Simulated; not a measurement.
# Ho4Te4, PBE: a self-consistent calculation at fixed positions

Program: an electronic-structure code (development build), plane waves with its own PAW datasets. The cell is strained, with displaced atoms. It was generated, and needn't be a real material.

## Input

Lengths are in Å, energies in eV and positions fractional. Keys for the starting density, mixing and convergence are left out.

```yaml
crystal:
  lattice:
    - [-3.03929, 0.041, 3.194574]
    - [2.793482, -5.912624, 2.866767]
    - [2.816292, 6.017434, 3.053576]
  atoms:
    - { symbol: Ho, position: [0.994004, 0.012167, 0.00744], spin: 4.0 }
    - { symbol: Ho, position: [0.984804, 0.501753, 0.496856], spin: -4.0 }
    - { symbol: Ho, position: [0.486471, 0.985675, 0.492796], spin: 4.0 }
    - { symbol: Ho, position: [0.493689, 0.517306, 0.00607], spin: -4.0 }
    - { symbol: Te, position: [0.024737, 0.244314, 0.75536] }
    - { symbol: Te, position: [0.011236, 0.746127, 0.246311] }
    - { symbol: Te, position: [0.500031, 0.247532, 0.246601] }
    - { symbol: Te, position: [0.478071, 0.750145, 0.748992] }
kpoints:
  mp_grid: { grid: [4, 3, 3], shift: [0.0, 0.0, 0.5] }
magnetization:
  spin_polarized: true
scf:
  occupations: { method: fermi_dirac, width: 0.1096 }
hamiltonian:
  pseudopotentials: { kind: paw }
  xc: pbe
basis:
  ecutwfc: 420
```

## Result

- Free energy: -73208.1770 eV per cell, -9151.0221 eV per atom (its zero depends on the PAW datasets)
- Energy extrapolated to zero smearing: -73207.9297 eV per cell
- Valence electrons: 148
- k-points at the start of the run: 19
- Spin: collinear
- Total spin moment of the cell: about 0.0 μB

Electrons near each atom are the smooth valence density's integral over a sphere (radii in Å: Ho 1.40, Te 1.40). The spheres may overlap, only waves up to 11 Å⁻¹ are summed, and the values aren't ionic charges. The spin moments are the program's own, from other spheres that don't overlap.

| Atom | Electrons | Spin moment, μB |
|---|---|---|
| Ho 1 | 19.05 | 3.39 |
| Ho 2 | 19.00 | -3.39 |
| Ho 3 | 19.03 | 3.39 |
| Ho 4 | 19.04 | -3.38 |
| Te 5 | 14.35 | 0.00 |
| Te 6 | 14.42 | 0.00 |
| Te 7 | 14.39 | 0.00 |
| Te 8 | 14.38 | 0.00 |

Long-wave Fourier components of the smooth valence density, as its integral over the cell times exp(-iG·r), in electrons:

| h k l | d, Å | Re | Im |
|---|---|---|---|
| 0 0 1 | 6.803 | 1.02 | -2.82 |
| 0 1 0 | 6.649 | 0.38 | 2.50 |
| 0 1 -1 | 5.963 | 0.08 | -1.80 |
| 1 0 0 | 4.403 | -0.08 | -4.33 |
| 0 1 1 | 4.072 | 0.20 | -1.58 |
| 1 0 1 | 3.790 | 2.95 | 0.00 |
| 1 1 0 | 3.726 | 0.79 | -5.51 |
| 1 -1 0 | 3.618 | -0.82 | 2.20 |
| 1 0 -1 | 3.610 | -1.95 | -0.51 |
| 0 1 -2 | 3.607 | -1.19 | 1.46 |
| 1 -1 1 | 3.573 | 17.1 | 6.79 |
| 0 2 -1 | 3.538 | -0.83 | -5.74 |
| 1 1 -1 | 3.512 | 16.9 | 2.91 |
| 0 0 2 | 3.402 | 16.7 | -0.94 |

This state isn't known to be the ground state. An open f shell has many self-consistent states, and a run often ends in a higher one.
